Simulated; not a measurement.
# NiC31, r2SCAN: a self-consistent calculation at fixed positions

Program: an electronic-structure code (development build), plane waves with its own PAW datasets. The cell is a crystal's, with a point defect. It was generated, and needn't be a real material.

## Input

Lengths are in Å, energies in eV and positions fractional. Keys for the starting density, mixing and convergence are left out.

```yaml
crystal:
  lattice:
    - [-3.58995646, 3.58995646, 3.58995646]
    - [3.58995646, -3.58995646, 3.58995646]
    - [3.58995646, 3.58995646, -3.58995646]
  atoms:
    - { symbol: Ni, position: [0.0, 0.0, 0.0], spin: 3.0 }
    - { symbol: C, position: [0.0, 0.25, 0.75] }
    - { symbol: C, position: [0.0, 0.5, 0.5] }
    - { symbol: C, position: [0.0, 0.75, 0.25] }
    - { symbol: C, position: [0.25, 0.0, 0.75] }
    - { symbol: C, position: [0.25, 0.25, 0.5] }
    - { symbol: C, position: [0.25, 0.5, 0.25] }
    - { symbol: C, position: [0.25, 0.75, 0.0] }
    - { symbol: C, position: [0.5, 0.0, 0.5] }
    - { symbol: C, position: [0.5, 0.25, 0.25] }
    - { symbol: C, position: [0.5, 0.5, 0.0] }
    - { symbol: C, position: [0.5, 0.75, 0.75] }
    - { symbol: C, position: [0.75, 0.0, 0.25] }
    - { symbol: C, position: [0.75, 0.25, 0.0] }
    - { symbol: C, position: [0.75, 0.5, 0.75] }
    - { symbol: C, position: [0.75, 0.75, 0.5] }
    - { symbol: C, position: [0.258538322, 0.258538322, 0.258538322] }
    - { symbol: C, position: [0.25, 0.5, 0.0] }
    - { symbol: C, position: [0.25, 0.75, 0.75] }
    - { symbol: C, position: [0.25, 0.0, 0.5] }
    - { symbol: C, position: [0.5, 0.25, 0.0] }
    - { symbol: C, position: [0.5, 0.5, 0.75] }
    - { symbol: C, position: [0.5, 0.75, 0.5] }
    - { symbol: C, position: [0.5, 0.0, 0.25] }
    - { symbol: C, position: [0.75, 0.25, 0.75] }
    - { symbol: C, position: [0.75, 0.5, 0.5] }
    - { symbol: C, position: [0.75, 0.75, 0.25] }
    - { symbol: C, position: [0.741461678, 0.0, 0.0] }
    - { symbol: C, position: [0.0, 0.25, 0.5] }
    - { symbol: C, position: [0.0, 0.5, 0.25] }
    - { symbol: C, position: [0.0, 0.741461678, 0.0] }
    - { symbol: C, position: [0.0, 0.0, 0.741461678] }
kpoints:
  mp_grid: { grid: [4, 4, 4], shift: [0.5, 0.5, 0.5] }
magnetization:
  spin_polarized: true
scf:
  occupations: { method: fermi_dirac, width: 0.0945 }
hamiltonian:
  pseudopotentials: { kind: paw }
  xc: r2scan
basis:
  ecutwfc: 500
total_charge: -1
```

## Result

- Free energy: -13617.8921 eV per cell, -425.5591 eV per atom (its zero depends on the PAW datasets)
- Energy extrapolated to zero smearing: -13617.8760 eV per cell
- Valence electrons: 143
- k-points at the start of the run: 6
- Spin: collinear
- Total spin moment of the cell: about 3.0 μB

Electrons near each atom are the smooth valence density's integral over a sphere (radii in Å: Ni 1.38, C 1.06). The spheres may overlap, only waves up to 11 Å⁻¹ are summed, and the values aren't ionic charges. The spin moments are the program's own, from other spheres that don't overlap.

| Atom | Electrons | Spin moment, μB |
|---|---|---|
| Ni 1 | 21.12 | 0.83 |
| C 2 | 4.70 | 0.01 |
| C 3 | 4.69 | 0.01 |
| C 4 | 4.70 | 0.01 |
| C 5 | 4.70 | 0.01 |
| C 6 | 4.70 | 0.01 |
| C 7 | 4.70 | 0.01 |
| C 8 | 4.70 | 0.01 |
| C 9 | 4.69 | 0.01 |
| C 10 | 4.70 | 0.01 |
| C 11 | 4.69 | 0.01 |
| C 12 | 4.70 | 0.01 |
| C 13 | 4.70 | 0.01 |
| C 14 | 4.70 | 0.01 |
| C 15 | 4.70 | 0.01 |
| C 16 | 4.70 | 0.01 |
| C 17 | 5.01 | 0.13 |
| C 18 | 4.69 | 0.02 |
| C 19 | 4.69 | 0.02 |
| C 20 | 4.69 | 0.02 |
| C 21 | 4.69 | 0.02 |
| C 22 | 4.69 | 0.02 |
| C 23 | 4.69 | 0.02 |
| C 24 | 4.69 | 0.02 |
| C 25 | 4.69 | 0.02 |
| C 26 | 4.69 | 0.02 |
| C 27 | 4.69 | 0.02 |
| C 28 | 5.01 | 0.13 |
| C 29 | 4.69 | 0.02 |
| C 30 | 4.69 | 0.02 |
| C 31 | 5.01 | 0.13 |
| C 32 | 5.01 | 0.13 |

Long-wave Fourier components of the smooth valence density, as its integral over the cell times exp(-iG·r), in electrons:

| h k l | d, Å | Re | Im |
|---|---|---|---|
| 0 0 1 | 5.077 | 12.7 | 0.00 |
| 0 1 0 | 5.077 | 12.7 | 0.00 |
| 0 1 -1 | 5.077 | 12.7 | 0.00 |
| 1 0 0 | 5.077 | 12.7 | 0.00 |
| 1 0 -1 | 5.077 | 12.7 | 0.00 |
| 1 -1 0 | 5.077 | 12.7 | 0.00 |
| 1 1 -1 | 3.590 | 11.5 | 0.00 |
| 1 -1 1 | 3.590 | 11.5 | 0.00 |
| 1 -1 -1 | 3.590 | 11.5 | 0.00 |
| 0 1 -2 | 2.931 | 11.0 | 0.36 |
| 0 2 -1 | 2.931 | 11.0 | -0.36 |
| 1 0 1 | 2.931 | 11.0 | 0.36 |
| 1 1 0 | 2.931 | 11.0 | 0.36 |
| 0 1 1 | 2.931 | 11.0 | 0.36 |

This state isn't known to be the ground state.
